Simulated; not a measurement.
# Cu2OC6N6, a composed functional: a self-consistent calculation at fixed positions

Program: an electronic-structure code (development build), plane waves with its own PAW datasets. The cell is a known structure type with other elements put in, at an estimated volume. It was generated, and needn't be a real material.

## Input

Lengths are in Å, energies in eV and positions fractional. Keys for the starting density, mixing and convergence are left out.

```yaml
crystal:
  lattice:
    - [0.0, 4.923694, 4.923694]
    - [4.923694, 0.0, 4.923694]
    - [4.923694, 4.923694, 0.0]
  atoms:
    - { symbol: Cu, position: [0.5, 0.5, 0.5] }
    - { symbol: Cu, position: [0.25, 0.25, 0.25] }
    - { symbol: O, position: [0.0, 0.0, 0.0] }
    - { symbol: C, position: [0.81, 0.19, 0.19] }
    - { symbol: C, position: [0.81, 0.19, 0.81] }
    - { symbol: C, position: [0.19, 0.81, 0.81] }
    - { symbol: C, position: [0.19, 0.81, 0.19] }
    - { symbol: C, position: [0.81, 0.81, 0.19] }
    - { symbol: C, position: [0.19, 0.19, 0.81] }
    - { symbol: "N", position: [0.69, 0.31, 0.31] }
    - { symbol: "N", position: [0.69, 0.31, 0.69] }
    - { symbol: "N", position: [0.31, 0.69, 0.69] }
    - { symbol: "N", position: [0.31, 0.69, 0.31] }
    - { symbol: "N", position: [0.69, 0.69, 0.31] }
    - { symbol: "N", position: [0.31, 0.31, 0.69] }
kpoints:
  mp_grid: { grid: [3, 3, 3], shift: [0.0, 0.0, 0.0] }
magnetization:
  spin_polarized: false
scf:
  occupations: { method: fermi_dirac }
  lower_state_search: "off"
hamiltonian:
  pseudopotentials: { kind: paw }
  xc:
    exchange: { pbe: { weight: 1.0, kappa: 1.252, mu: 0.227 } }
    correlation: lyp
basis:
  ecutwfc: 420
```

## Result

- Free energy: -17643.0086 eV per cell, -1176.2006 eV per atom (its zero depends on the PAW datasets)
- Energy extrapolated to zero smearing: -17642.9347 eV per cell
- Valence electrons: 98
- k-points at the start of the run: 4
- Spin: not polarised

Electrons near each atom are the smooth valence density's integral over a sphere (radii in Å: Cu 1.40, O 0.95, C 1.06, N 1.02). The spheres may overlap, only waves up to 11 Å⁻¹ are summed, and the values aren't ionic charges.

| Atom | Electrons |
|---|---|
| Cu 1 | 20.38 |
| Cu 2 | 17.79 |
| O 3 | 5.39 |
| C 4 | 4.44 |
| C 5 | 4.44 |
| C 6 | 4.44 |
| C 7 | 4.44 |
| C 8 | 4.44 |
| C 9 | 4.44 |
| N 10 | 5.33 |
| N 11 | 5.33 |
| N 12 | 5.33 |
| N 13 | 5.33 |
| N 14 | 5.33 |
| N 15 | 5.33 |

Long-wave Fourier components of the smooth valence density, as its integral over the cell times exp(-iG·r), in electrons:

| h k l | d, Å | Re | Im |
|---|---|---|---|
| 0 0 1 | 5.685 | -14.4 | -17.3 |
| 0 1 0 | 5.685 | -14.4 | -17.3 |
| 1 0 0 | 5.685 | -14.4 | -17.3 |
| 1 1 1 | 5.685 | -14.4 | 17.3 |
| 0 1 1 | 4.924 | 24.2 | 0.00 |
| 1 0 1 | 4.924 | 24.2 | 0.00 |
| 1 1 0 | 4.924 | 24.2 | 0.00 |
| 0 1 -1 | 3.482 | 29.5 | 0.00 |
| 1 0 -1 | 3.482 | 29.5 | 0.00 |
| 1 1 2 | 3.482 | 29.5 | 0.00 |
| 1 -1 0 | 3.482 | 29.5 | 0.00 |
| 1 2 1 | 3.482 | 29.5 | 0.00 |
| 2 1 1 | 3.482 | 29.5 | 0.00 |
| 0 1 2 | 2.969 | -9.78 | 14.5 |

This state isn't known to be the ground state.
